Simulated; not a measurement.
# K3Au3Ga2, r2SCAN: a self-consistent calculation at fixed positions

Program: an electronic-structure code (development build), plane waves with its own PAW datasets. The cell is a known structure type with other elements put in, then strained and with its atoms displaced. It was generated, and needn't be a real material.

## Input

Lengths are in Å, energies in eV and positions fractional. Keys for the starting density, mixing and convergence are left out.

```yaml
crystal:
  lattice:
    - [6.169776, 0.025226, -0.017935]
    - [-3.063042, 5.279901, -0.02677]
    - [-3.098363, 1.703799, 7.16946]
  atoms:
    - { symbol: K, position: [0.498062, 0.542159, 0.466925] }
    - { symbol: Au, position: [0.508321, 0.00669, 0.99518] }
    - { symbol: Au, position: [0.010091, 0.489534, 0.025228] }
    - { symbol: Au, position: [0.51552, 0.487054, 0.964655] }
    - { symbol: Ga, position: [0.21027, 0.788776, 0.714258] }
    - { symbol: Ga, position: [0.717117, 0.256521, 0.246913] }
    - { symbol: K, position: [0.084608, 0.868438, 0.272985] }
    - { symbol: K, position: [0.869694, 0.020786, 0.779723] }
kpoints:
  mp_grid: { grid: [4, 4, 3], shift: [0.0, 0.5, 0.5] }
magnetization:
  spin_polarized: false
scf:
  occupations: { method: fermi_dirac, width: 0.0819 }
  lower_state_search: "off"
hamiltonian:
  pseudopotentials: { kind: paw }
  xc: r2scan
basis:
  ecutwfc: 500
```

## Result

- Free energy: -51699.4791 eV per cell, -6462.4349 eV per atom (its zero depends on the PAW datasets)
- Energy extrapolated to zero smearing: -51699.4148 eV per cell
- Valence electrons: 110
- k-points at the start of the run: 24
- Spin: not polarised

Electrons near each atom are the smooth valence density's integral over a sphere (radii in Å: K 1.40, Au 1.40, Ga 1.40). The spheres may overlap, only waves up to 11 Å⁻¹ are summed, and the values aren't ionic charges.

| Atom | Electrons |
|---|---|
| K 1 | 7.82 |
| Au 2 | 17.87 |
| Au 3 | 17.83 |
| Au 4 | 17.86 |
| Ga 5 | 11.83 |
| Ga 6 | 12.13 |
| K 7 | 7.85 |
| K 8 | 7.86 |

Long-wave Fourier components of the smooth valence density, as its integral over the cell times exp(-iG·r), in electrons:

| h k l | d, Å | Re | Im |
|---|---|---|---|
| 0 0 1 | 7.172 | 41.8 | -0.35 |
| 1 0 0 | 5.177 | -11.6 | 3.00 |
| 0 1 0 | 5.155 | -8.71 | 2.73 |
| 1 -1 -1 | 5.154 | -11.7 | -7.16 |
| 1 0 -1 | 4.812 | -21.8 | 6.66 |
| 1 -1 0 | 4.766 | -24.2 | -7.77 |
| 0 1 1 | 4.724 | -23.7 | -2.06 |
| 0 1 -1 | 3.798 | 6.35 | -12.6 |
| 1 -1 -2 | 3.776 | 5.34 | -8.61 |
| 1 0 1 | 3.771 | 3.25 | 3.88 |
| 0 0 2 | 3.586 | 13.9 | 3.75 |
| 1 0 -2 | 3.372 | -20.2 | 9.68 |
| 1 -1 1 | 3.346 | -22.5 | 7.12 |
| 0 1 2 | 3.317 | -23.3 | -3.66 |

This state isn't known to be the ground state.
